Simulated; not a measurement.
# Cs4S4Mn2, a composed functional +U: a self-consistent calculation at fixed positions

Program: an electronic-structure code (development build), plane waves with its own PAW datasets. The cell is a known structure type with other elements put in, at an estimated volume. It was generated, and needn't be a real material.

## Input

Lengths are in Å, energies in eV and positions fractional. Keys for the starting density, mixing and convergence are left out.

```yaml
crystal:
  lattice:
    - [0.0, 0.0, 6.53658]
    - [7.310152, 0.0, 0.0]
    - [3.655076, 6.816478, -3.26829]
  atoms:
    - { symbol: Cs, position: [0.14753, 0.19177, 0.29506] }
    - { symbol: Cs, position: [0.85247, 0.80823, 0.70494] }
    - { symbol: Cs, position: [0.35247, 0.48683, 0.70494] }
    - { symbol: Cs, position: [0.64753, 0.51317, 0.29506] }
    - { symbol: S, position: [0.89752, 0.29268, 0.79504] }
    - { symbol: S, position: [0.10248, 0.70732, 0.20496] }
    - { symbol: S, position: [0.60248, 0.08772, 0.20496] }
    - { symbol: S, position: [0.39752, 0.91228, 0.79504] }
    - { symbol: Mn, position: [0.25, 0.0, 0.0] }
    - { symbol: Mn, position: [0.75, 0.0, 0.0] }
kpoints:
  mp_grid: { grid: [3, 3, 3], shift: [0.0, 0.0, 0.5] }
magnetization:
  spin_polarized: false
scf:
  occupations: { method: gaussian, width: 0.012 }
  lower_state_search: "off"
hamiltonian:
  pseudopotentials: { kind: paw }
  xc:
    exchange: { pbe: { weight: 1.0, kappa: 0.837, mu: 0.2718 } }
    correlation: { pbe: { weight: 1.0, beta: 0.0312 } }
  hubbard:
    projectors: all-electron-ortho-atomic
    sites: [{ species: Mn, l: d, u_eff: 1.96 }]
basis:
  ecutwfc: 420
```

## Result

- Free energy: -34489.5664 eV per cell, -3448.9566 eV per atom (its zero depends on the PAW datasets)
- Energy extrapolated to zero smearing: -34489.5645 eV per cell
- Valence electrons: 90
- k-points at the start of the run: 8
- Spin: not polarised

Electrons near each atom are the smooth valence density's integral over a sphere (radii in Å: Cs 1.40, S 1.32, Mn 1.40). The spheres may overlap, only waves up to 11 Å⁻¹ are summed, and the values aren't ionic charges.

| Atom | Electrons |
|---|---|
| Cs 1 | 6.70 |
| Cs 2 | 6.70 |
| Cs 3 | 6.70 |
| Cs 4 | 6.70 |
| S 5 | 5.27 |
| S 6 | 5.27 |
| S 7 | 5.27 |
| S 8 | 5.27 |
| Mn 9 | 14.06 |
| Mn 10 | 14.06 |

Eigenvalues of the Hubbard occupation matrices (for one spin):

- Mn 9 3d: 0.18 0.38 0.40 0.95 0.99
- Mn 10 3d: 0.18 0.38 0.40 0.95 0.99

Long-wave Fourier components of the smooth valence density, as its integral over the cell times exp(-iG·r), in electrons:

| h k l | d, Å | Re | Im |
|---|---|---|---|
| 0 0 1 | 6.816 | 25.7 | 0.00 |
| 0 1 0 | 6.442 | 24.7 | 0.00 |
| 0 1 1 | 6.442 | 24.7 | 0.00 |
| 1 1 1 | 3.964 | -1.02 | 0.00 |
| 1 1 -1 | 3.964 | 1.02 | 0.00 |
| 1 -1 0 | 3.964 | 1.02 | 0.00 |
| 1 -1 -2 | 3.964 | -1.02 | 0.00 |
| 0 1 2 | 3.859 | 30.3 | 0.00 |
| 0 1 -1 | 3.859 | 30.3 | 0.00 |
| 0 2 1 | 3.655 | 5.18 | 0.00 |
| 0 0 2 | 3.408 | -1.55 | 0.00 |
| 2 0 -1 | 3.268 | 4.69 | 0.00 |
| 0 2 0 | 3.221 | 20.6 | 0.00 |
| 0 2 2 | 3.221 | 20.6 | 0.00 |

A later search on this cell and these settings reached a state 40 meV per atom lower, so the state above isn't the ground state.
